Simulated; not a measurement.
# Nb2Sb2S2, LDA with spin-orbit coupling: a self-consistent calculation at fixed positions

Program: an electronic-structure code (development build), plane waves with its own PAW datasets. The cell is a known structure type with other elements put in, then strained and with its atoms displaced. It was generated, and needn't be a real material.

## Input

Lengths are in Å, energies in eV and positions fractional. Keys for the starting density, mixing and convergence are left out.

```yaml
crystal:
  lattice:
    - [-0.079571, 0.003007, 5.032743]
    - [3.592654, 0.031399, -0.057897]
    - [1.890361, 6.313971, -2.541541]
  atoms:
    - { symbol: Nb, position: [0.577897, 0.876379, 0.228046], spin: 1, spin_axis: [0.26761, 0.89383, -0.35979] }
    - { symbol: Nb, position: [0.368662, 0.179119, 0.756613], spin: 1, spin_axis: [0.26761, 0.89383, -0.35979] }
    - { symbol: Sb, position: [0.240231, 0.516597, 0.992405] }
    - { symbol: Sb, position: [0.794445, 0.486056, 0.002483] }
    - { symbol: S, position: [0.201103, 0.75632, 0.416503] }
    - { symbol: S, position: [0.811969, 0.148583, 0.570404] }
kpoints:
  mp_grid: { grid: [4, 5, 3], shift: [0.0, 0.0, 0.0] }
magnetization:
  noncollinear: true
  spin_orbit: true
scf:
  occupations: { method: methfessel_paxton, width: 0.1707 }
hamiltonian:
  pseudopotentials: { kind: paw_fr }
  xc: lda
basis:
  ecutwfc: 420
```

## Result

- Free energy: -23301.7799 eV per cell, -3883.6300 eV per atom (its zero depends on the PAW datasets)
- Energy extrapolated to zero smearing: -23301.7824 eV per cell
- Valence electrons: 68
- k-points at the start of the run: 60
- Spin: spinor wavefunctions, with every site's spin moment under 0.01 μB

Electrons near each atom are the smooth valence density's integral over a sphere (radii in Å: Nb 1.40, Sb 1.40, S 1.32). The spheres may overlap, only waves up to 11 Å⁻¹ are summed, and the values aren't ionic charges.

| Atom | Electrons |
|---|---|
| Nb 1 | 11.47 |
| Nb 2 | 11.46 |
| Sb 3 | 14.01 |
| Sb 4 | 13.73 |
| S 5 | 5.25 |
| S 6 | 5.21 |

Long-wave Fourier components of the smooth valence density, as its integral over the cell times exp(-iG·r), in electrons:

| h k l | d, Å | Re | Im |
|---|---|---|---|
| 0 0 1 | 6.299 | 19.2 | 0.15 |
| 1 0 0 | 4.675 | -8.32 | -3.11 |
| 1 0 -1 | 4.670 | -8.76 | -2.09 |
| 0 1 1 | 3.469 | -5.55 | -1.58 |
| 0 1 0 | 3.438 | -8.77 | -0.81 |
| 1 0 1 | 3.226 | 6.84 | 1.31 |
| 1 0 -2 | 3.221 | 8.14 | 0.82 |
| 0 0 2 | 3.150 | 7.79 | -0.49 |
| 1 -1 -1 | 2.968 | -12.2 | -5.28 |
| 1 1 0 | 2.880 | -8.96 | 1.45 |
| 0 1 2 | 2.753 | -23.9 | -0.95 |
| 0 1 -1 | 2.706 | -27.8 | 1.62 |
| 1 -1 -2 | 2.699 | -9.54 | 1.43 |
| 1 -1 0 | 2.671 | -6.86 | 1.65 |

This state isn't known to be the ground state.
